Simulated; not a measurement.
# Se8Rb2Cu4Ta2S, r2SCAN: a self-consistent calculation at fixed positions

Program: an electronic-structure code (development build), plane waves with its own PAW datasets. The cell is a crystal's, with a point defect. It was generated, and needn't be a real material.

## Input

Lengths are in Å, energies in eV and positions fractional. Keys for the starting density, mixing and convergence are left out.

```yaml
crystal:
  lattice:
    - [5.817868, 0.188469, 0.058879]
    - [2.59196, -9.808818, 0.143951]
    - [-0.079705, 0.092169, -7.85103]
  atoms:
    - { symbol: Se, position: [0.546404, 0.580033, 0.773433] }
    - { symbol: Se, position: [0.057234, 0.418867, 0.308108] }
    - { symbol: Rb, position: [0.114882, 0.390675, 0.786709] }
    - { symbol: Rb, position: [0.433271, 0.614377, 0.23456] }
    - { symbol: Cu, position: [0.58637, 0.003402, 0.963803] }
    - { symbol: Cu, position: [0.5777, 0.033534, 0.50583] }
    - { symbol: Cu, position: [0.1219, 0.79959, 0.71517] }
    - { symbol: Cu, position: [0.951496, 0.234866, 0.287856] }
    - { symbol: Ta, position: [0.655422, 0.782661, 0.738118] }
    - { symbol: Ta, position: [0.431024, 0.197046, 0.236245] }
    - { symbol: Se, position: [0.875152, 0.790987, 0.011018] }
    - { symbol: Se, position: [0.914918, 0.79138, 0.469453] }
    - { symbol: Se, position: [0.6709, 0.234525, 0.016875] }
    - { symbol: Se, position: [0.634466, 0.24543, 0.487314] }
    - { symbol: Se, position: [0.304632, 0.999025, 0.781264] }
    - { symbol: Se, position: [0.267284, 0.007119, 0.243253] }
    - { symbol: S, position: [0.878665, 0.062597, 0.710977] }
kpoints:
  mp_grid: { grid: [3, 2, 3], shift: [0.0, 0.5, 0.0] }
magnetization:
  spin_polarized: false
scf:
  occupations: { method: cold, width: 0.0809 }
  lower_state_search: "off"
hamiltonian:
  pseudopotentials: { kind: paw }
  xc: r2scan
basis:
  ecutwfc: 500
```

## Result

- Free energy: -97708.5418 eV per cell, -5747.5613 eV per atom (its zero depends on the PAW datasets)
- Energy extrapolated to zero smearing: -97708.5418 eV per cell
- Valence electrons: 254
- k-points at the start of the run: 9
- Spin: not polarised

Electrons near each atom are the smooth valence density's integral over a sphere (radii in Å: Se 1.40, Rb 1.40, Cu 1.40, Ta 1.40, S 1.32). The spheres may overlap, only waves up to 11 Å⁻¹ are summed, and the values aren't ionic charges.

| Atom | Electrons |
|---|---|
| Se 1 | 15.15 |
| Se 2 | 15.22 |
| Rb 3 | 7.43 |
| Rb 4 | 7.44 |
| Cu 5 | 18.78 |
| Cu 6 | 18.56 |
| Cu 7 | 18.53 |
| Cu 8 | 18.86 |
| Ta 9 | 11.20 |
| Ta 10 | 11.41 |
| Se 11 | 15.08 |
| Se 12 | 15.07 |
| Se 13 | 15.23 |
| Se 14 | 15.29 |
| Se 15 | 15.25 |
| Se 16 | 15.12 |
| S 17 | 5.22 |

Long-wave Fourier components of the smooth valence density, as its integral over the cell times exp(-iG·r), in electrons:

| h k l | d, Å | Re | Im |
|---|---|---|---|
| 0 1 0 | 9.885 | 56.5 | -8.20 |
| 0 0 1 | 7.848 | -6.73 | 3.57 |
| 0 1 -1 | 6.221 | 59.0 | -3.36 |
| 0 1 1 | 6.075 | -53.3 | 15.1 |
| 1 0 0 | 5.673 | -14.4 | 22.6 |
| 1 1 0 | 5.477 | -18.3 | 20.1 |
| 0 2 0 | 4.943 | -18.4 | 2.83 |
| 1 0 -1 | 4.628 | -8.65 | 23.1 |
| 1 0 1 | 4.567 | -17.2 | -17.2 |
| 1 1 -1 | 4.550 | 2.84 | -19.3 |
| 1 -1 0 | 4.504 | -33.0 | -15.6 |
| 1 1 1 | 4.436 | -11.0 | 6.76 |
| 0 2 -1 | 4.229 | 17.1 | -16.3 |
| 1 2 0 | 4.224 | -37.9 | 10.6 |

This state isn't known to be the ground state.
